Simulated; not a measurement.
# Ni4Si2O8, PBEsol +U: a self-consistent calculation at fixed positions

Program: an electronic-structure code (development build), plane waves with its own PAW datasets. The cell matches entry 1529933 of the Crystallography Open Database, at 1.037 times its volume per atom.

## Input

Lengths are in Å, energies in eV and positions fractional. Keys for the starting density, mixing and convergence are left out.

```yaml
crystal:
  lattice:
    - [0.0, 4.04101713, 4.04101713]
    - [4.04101713, 0.0, 4.04101713]
    - [4.04101713, 4.04101713, 0.0]
  atoms:
    - { symbol: Ni, position: [0.5, 0.5, 0.5], spin: 2.0 }
    - { symbol: Ni, position: [0.0, 0.5, 0.5], spin: 2.0 }
    - { symbol: Ni, position: [0.5, 0.5, 0.0], spin: 2.0 }
    - { symbol: Ni, position: [0.5, 0.0, 0.5], spin: 2.0 }
    - { symbol: Si, position: [0.125, 0.125, 0.125] }
    - { symbol: Si, position: [0.875, 0.875, 0.875] }
    - { symbol: O, position: [0.2434, 0.2434, 0.2434] }
    - { symbol: O, position: [0.2302, 0.7566, 0.7566] }
    - { symbol: O, position: [0.2434, 0.2434, 0.7698] }
    - { symbol: O, position: [0.7566, 0.2302, 0.7566] }
    - { symbol: O, position: [0.7698, 0.2434, 0.2434] }
    - { symbol: O, position: [0.7566, 0.7566, 0.7566] }
    - { symbol: O, position: [0.2434, 0.7698, 0.2434] }
    - { symbol: O, position: [0.7566, 0.7566, 0.2302] }
kpoints:
  mp_grid: { grid: [4, 4, 4], shift: [0.0, 0.0, 0.0] }
magnetization:
  spin_polarized: true
scf:
  occupations: { method: methfessel_paxton, width: 0.0135 }
  lower_state_search: "off"
hamiltonian:
  pseudopotentials: { kind: paw }
  xc: pbesol
  hubbard:
    projectors: all-electron-ortho-atomic
    sites: [{ species: Ni, l: d, u_eff: 4.38 }]
basis:
  ecutwfc: 420
```

## Result

- Free energy: -28947.5598 eV per cell, -2067.6828 eV per atom (its zero depends on the PAW datasets)
- Energy extrapolated to zero smearing: -28947.5598 eV per cell
- Valence electrons: 128
- k-points at the start of the run: 8
- Spin: collinear
- Total spin moment of the cell: about 8.0 μB

Electrons near each atom are the smooth valence density's integral over a sphere (radii in Å: Ni 1.38, Si 1.40, O 0.95). The spheres may overlap, only waves up to 11 Å⁻¹ are summed, and the values aren't ionic charges. The spin moments are the program's own, from other spheres that don't overlap.

| Atom | Electrons | Spin moment, μB |
|---|---|---|
| Ni 1 | 17.60 | 1.66 |
| Ni 2 | 17.60 | 1.66 |
| Ni 3 | 17.60 | 1.66 |
| Ni 4 | 17.60 | 1.66 |
| Si 5 | 6.69 | 0.01 |
| Si 6 | 6.69 | 0.01 |
| O 7 | 5.84 | 0.12 |
| O 8 | 5.84 | 0.12 |
| O 9 | 5.84 | 0.12 |
| O 10 | 5.84 | 0.12 |
| O 11 | 5.84 | 0.12 |
| O 12 | 5.84 | 0.12 |
| O 13 | 5.84 | 0.12 |
| O 14 | 5.84 | 0.12 |

Long-wave Fourier components of the smooth valence density, as its integral over the cell times exp(-iG·r), in electrons:

| h k l | d, Å | Re | Im |
|---|---|---|---|
| 0 0 1 | 4.666 | -25.6 | 0.00 |
| 0 1 0 | 4.666 | -25.6 | 0.00 |
| 1 0 0 | 4.666 | -25.6 | 0.00 |
| 1 1 1 | 4.666 | 25.6 | 0.00 |
| 0 1 -1 | 2.857 | 1.72 | 0.00 |
| 1 0 -1 | 2.857 | 1.72 | 0.00 |
| 1 1 2 | 2.857 | -1.72 | 0.00 |
| 1 2 1 | 2.857 | -1.72 | 0.00 |
| 1 -1 0 | 2.857 | 1.72 | 0.00 |
| 2 1 1 | 2.857 | -1.72 | 0.00 |
| 0 1 2 | 2.437 | -25.4 | 0.00 |
| 0 2 1 | 2.437 | -25.4 | 0.00 |
| 1 0 2 | 2.437 | -25.4 | 0.00 |
| 1 1 -1 | 2.437 | 25.4 | 0.00 |

This state isn't known to be the ground state.
